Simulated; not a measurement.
# B4COBr6, PBE: a self-consistent calculation at fixed positions

Program: an electronic-structure code (development build), plane waves with its own PAW datasets. The cell is a known structure type with other elements put in, then strained and with its atoms displaced. It was generated, and needn't be a real material.

## Input

Lengths are in Å, energies in eV and positions fractional. Keys for the starting density, mixing and convergence are left out.

```yaml
crystal:
  lattice:
    - [5.945859, 3.346982, 2.758531]
    - [-5.897256, 3.288362, 2.725994]
    - [-0.026465, -6.637402, 2.744882]
  atoms:
    - { symbol: B, position: [0.308249, 0.308208, 0.295416] }
    - { symbol: B, position: [0.318892, 0.32413, 0.079021] }
    - { symbol: B, position: [0.070508, 0.325876, 0.330749] }
    - { symbol: B, position: [0.313026, 0.033579, 0.304721] }
    - { symbol: C, position: [0.516535, 0.492411, 0.505315] }
    - { symbol: O, position: [0.643342, 0.649997, 0.648908] }
    - { symbol: Br, position: [0.109381, 0.117734, 0.792744] }
    - { symbol: Br, position: [0.789037, 0.089029, 0.098269] }
    - { symbol: Br, position: [0.11615, 0.800952, 0.126322] }
    - { symbol: Br, position: [0.537703, 0.530734, 0.083284] }
    - { symbol: Br, position: [0.086773, 0.547277, 0.549078] }
    - { symbol: Br, position: [0.533713, 0.073902, 0.521144] }
kpoints:
  mp_grid: { grid: [3, 3, 3], shift: [0.5, 0.0, 0.5] }
magnetization:
  spin_polarized: false
scf:
  occupations: { method: fermi_dirac }
  lower_state_search: "off"
hamiltonian:
  pseudopotentials: { kind: paw }
  xc: pbe
basis:
  ecutwfc: 420
```

## Result

- Free energy: -18141.0908 eV per cell, -1511.7576 eV per atom (its zero depends on the PAW datasets)
- Energy extrapolated to zero smearing: -18141.0908 eV per cell
- Valence electrons: 64
- k-points at the start of the run: 14
- Spin: not polarised

Electrons near each atom are the smooth valence density's integral over a sphere (radii in Å: B 1.15, C 1.06, O 0.95, Br 1.40). The spheres may overlap, only waves up to 11 Å⁻¹ are summed, and the values aren't ionic charges.

| Atom | Electrons |
|---|---|
| B 1 | 3.27 |
| B 2 | 3.20 |
| B 3 | 2.77 |
| B 4 | 3.39 |
| C 5 | 4.60 |
| O 6 | 5.87 |
| Br 7 | 6.15 |
| Br 8 | 6.07 |
| Br 9 | 6.40 |
| Br 10 | 6.29 |
| Br 11 | 6.22 |
| Br 12 | 6.31 |

Long-wave Fourier components of the smooth valence density, as its integral over the cell times exp(-iG·r), in electrons:

| h k l | d, Å | Re | Im |
|---|---|---|---|
| 1 0 0 | 6.424 | -3.70 | -5.53 |
| 0 1 0 | 6.373 | -2.38 | -4.28 |
| 0 0 1 | 6.344 | -3.17 | -5.68 |
| 1 -1 0 | 5.921 | 9.61 | 0.12 |
| 1 0 -1 | 5.814 | 9.62 | -0.65 |
| 0 1 -1 | 5.765 | 8.91 | 0.37 |
| 1 -1 -1 | 4.334 | 8.06 | -3.31 |
| 1 -1 1 | 4.324 | 5.57 | 4.62 |
| 1 1 -1 | 4.258 | 5.09 | 4.46 |
| 1 0 1 | 3.819 | 0.56 | 0.74 |
| 0 1 1 | 3.811 | 1.90 | -1.75 |
| 1 1 0 | 3.802 | 1.31 | -0.05 |
| 2 -1 0 | 3.516 | -13.7 | 3.12 |
| 1 -2 0 | 3.491 | -14.0 | -0.29 |

This state isn't known to be the ground state.
